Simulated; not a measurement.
# Be3Sr2O4, a composed functional: a self-consistent calculation at fixed positions

Program: an electronic-structure code (development build), plane waves with its own PAW datasets. The cell is a crystal's, with a point defect. It was generated, and needn't be a real material.

## Input

Lengths are in Å, energies in eV and positions fractional. Keys for the starting density, mixing and convergence are left out.

```yaml
crystal:
  lattice:
    - [-2.832861, 2.754727, 3.784308]
    - [2.701104, -2.85936, 3.764116]
    - [2.72795, 2.754449, -3.862199]
  atoms:
    - { symbol: Be, position: [0.888357, 0.378749, 0.259313] }
    - { symbol: Be, position: [0.369524, 0.125738, 0.497421] }
    - { symbol: Be, position: [0.63919, 0.883343, 0.506522] }
    - { symbol: Sr, position: [0.24638, 0.245351, 0.003716] }
    - { symbol: Sr, position: [0.753738, 0.763322, 0.008828] }
    - { symbol: O, position: [0.334194, 0.836163, 0.171397] }
    - { symbol: O, position: [0.819305, 0.652892, 0.481485] }
    - { symbol: O, position: [0.66597, 0.166901, 0.837121] }
    - { symbol: O, position: [0.152326, 0.321268, 0.490438] }
kpoints:
  mp_grid: { grid: [4, 4, 5], shift: [0.0, 0.5, 0.0] }
magnetization:
  spin_polarized: false
scf:
  occupations: { method: fermi_dirac }
  lower_state_search: "off"
hamiltonian:
  pseudopotentials: { kind: paw }
  xc: { exchange: { pbe: 0.42, slater: 0.58 }, correlation: pbe }
basis:
  ecutwfc: 420
```

## Result

- Free energy: -9418.7214 eV per cell, -1046.5246 eV per atom (its zero depends on the PAW datasets)
- Energy extrapolated to zero smearing: -9418.6803 eV per cell
- Valence electrons: 50
- k-points at the start of the run: 40
- Spin: not polarised

Electrons near each atom are the smooth valence density's integral over a sphere (radii in Å: Be 1.31, Sr 1.40, O 0.95). The spheres may overlap, only waves up to 11 Å⁻¹ are summed, and the values aren't ionic charges.

| Atom | Electrons |
|---|---|
| Be 1 | 4.37 |
| Be 2 | 4.13 |
| Be 3 | 4.10 |
| Sr 4 | 8.15 |
| Sr 5 | 8.16 |
| O 6 | 5.70 |
| O 7 | 5.70 |
| O 8 | 5.80 |
| O 9 | 5.72 |

Long-wave Fourier components of the smooth valence density, as its integral over the cell times exp(-iG·r), in electrons:

| h k l | d, Å | Re | Im |
|---|---|---|---|
| 0 1 -1 | 4.509 | -0.33 | -0.73 |
| 1 0 -1 | 4.481 | 0.51 | 0.77 |
| 1 0 0 | 4.386 | -0.27 | 1.07 |
| 0 1 0 | 4.329 | 1.48 | -1.13 |
| 1 -1 0 | 3.941 | 6.03 | 0.33 |
| 0 0 1 | 3.790 | 4.75 | -2.44 |
| 1 1 -1 | 3.771 | 10.8 | 0.72 |
| 1 -1 1 | 2.752 | -0.34 | -0.07 |
| 1 1 -2 | 2.736 | -13.1 | 0.30 |
| 2 0 -1 | 2.732 | -13.0 | -0.13 |
| 0 2 -1 | 2.717 | -12.6 | 0.38 |
| 1 -1 -1 | 2.712 | 0.04 | 0.34 |
| 1 1 0 | 2.615 | -12.4 | -1.54 |
| 1 -2 1 | 2.375 | 11.1 | -0.07 |

This state isn't known to be the ground state.
